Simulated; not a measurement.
# Al4Cu2Mg2, PBE: a self-consistent calculation at fixed positions

Program: an electronic-structure code (development build), plane waves with its own PAW datasets. The cell matches entry 7222567 of the Crystallography Open Database, at 0.986 times its volume per atom.

## Input

Lengths are in Å, energies in eV and positions fractional. Keys for the starting density, mixing and convergence are left out.

```yaml
crystal:
  lattice:
    - [3.992837, 0.0, 0.0]
    - [1.996419, -4.610488, 0.0]
    - [0.0, 0.0, -7.09015]
  atoms:
    - { symbol: Al, position: [0.35577, 0.28846, 0.9444] }
    - { symbol: Al, position: [0.64423, 0.71154, 0.4444] }
    - { symbol: Al, position: [0.64423, 0.71154, 0.0556] }
    - { symbol: Al, position: [0.35577, 0.28846, 0.5556] }
    - { symbol: Cu, position: [0.78008, 0.43984, 0.75] }
    - { symbol: Cu, position: [0.21992, 0.56016, 0.25] }
    - { symbol: Mg, position: [0.0651, 0.8698, 0.75] }
    - { symbol: Mg, position: [0.9349, 0.1302, 0.25] }
kpoints:
  mp_grid: { grid: [5, 4, 3], shift: [0.0, 0.0, 0.5] }
magnetization:
  spin_polarized: false
scf:
  occupations: { method: fermi_dirac }
  lower_state_search: "off"
hamiltonian:
  pseudopotentials: { kind: paw }
  xc: pbe
basis:
  ecutwfc: 420
```

## Result

- Free energy: -19249.4658 eV per cell, -2406.1832 eV per atom (its zero depends on the PAW datasets)
- Energy extrapolated to zero smearing: -19249.4323 eV per cell
- Valence electrons: 70
- k-points at the start of the run: 22
- Spin: not polarised

Electrons near each atom are the smooth valence density's integral over a sphere (radii in Å: Al 1.40, Cu 1.40, Mg 1.40). The spheres may overlap, only waves up to 11 Å⁻¹ are summed, and the values aren't ionic charges.

| Atom | Electrons |
|---|---|
| Al 1 | 2.21 |
| Al 2 | 2.21 |
| Al 3 | 2.21 |
| Al 4 | 2.21 |
| Cu 5 | 18.86 |
| Cu 6 | 18.86 |
| Mg 7 | 8.97 |
| Mg 8 | 8.97 |

Long-wave Fourier components of the smooth valence density, as its integral over the cell times exp(-iG·r), in electrons:

| h k l | d, Å | Re | Im |
|---|---|---|---|
| 0 1 0 | 4.611 | -21.3 | 0.00 |
| 0 1 1 | 3.865 | 1.88 | 0.00 |
| 0 1 -1 | 3.865 | -1.88 | 0.00 |
| 1 0 0 | 3.664 | 17.6 | 0.00 |
| 1 1 0 | 3.664 | 17.6 | 0.00 |
| 0 0 2 | 3.545 | -43.6 | 0.00 |
| 1 0 1 | 3.255 | -23.1 | 0.00 |
| 1 0 -1 | 3.255 | 23.1 | 0.00 |
| 1 1 1 | 3.255 | 23.1 | 0.00 |
| 1 1 -1 | 3.255 | -23.1 | 0.00 |
| 0 1 2 | 2.810 | 16.5 | 0.00 |
| 0 1 -2 | 2.810 | 16.5 | 0.00 |
| 1 0 2 | 2.548 | -17.4 | 0.00 |
| 1 0 -2 | 2.548 | -17.4 | 0.00 |

This state isn't known to be the ground state.
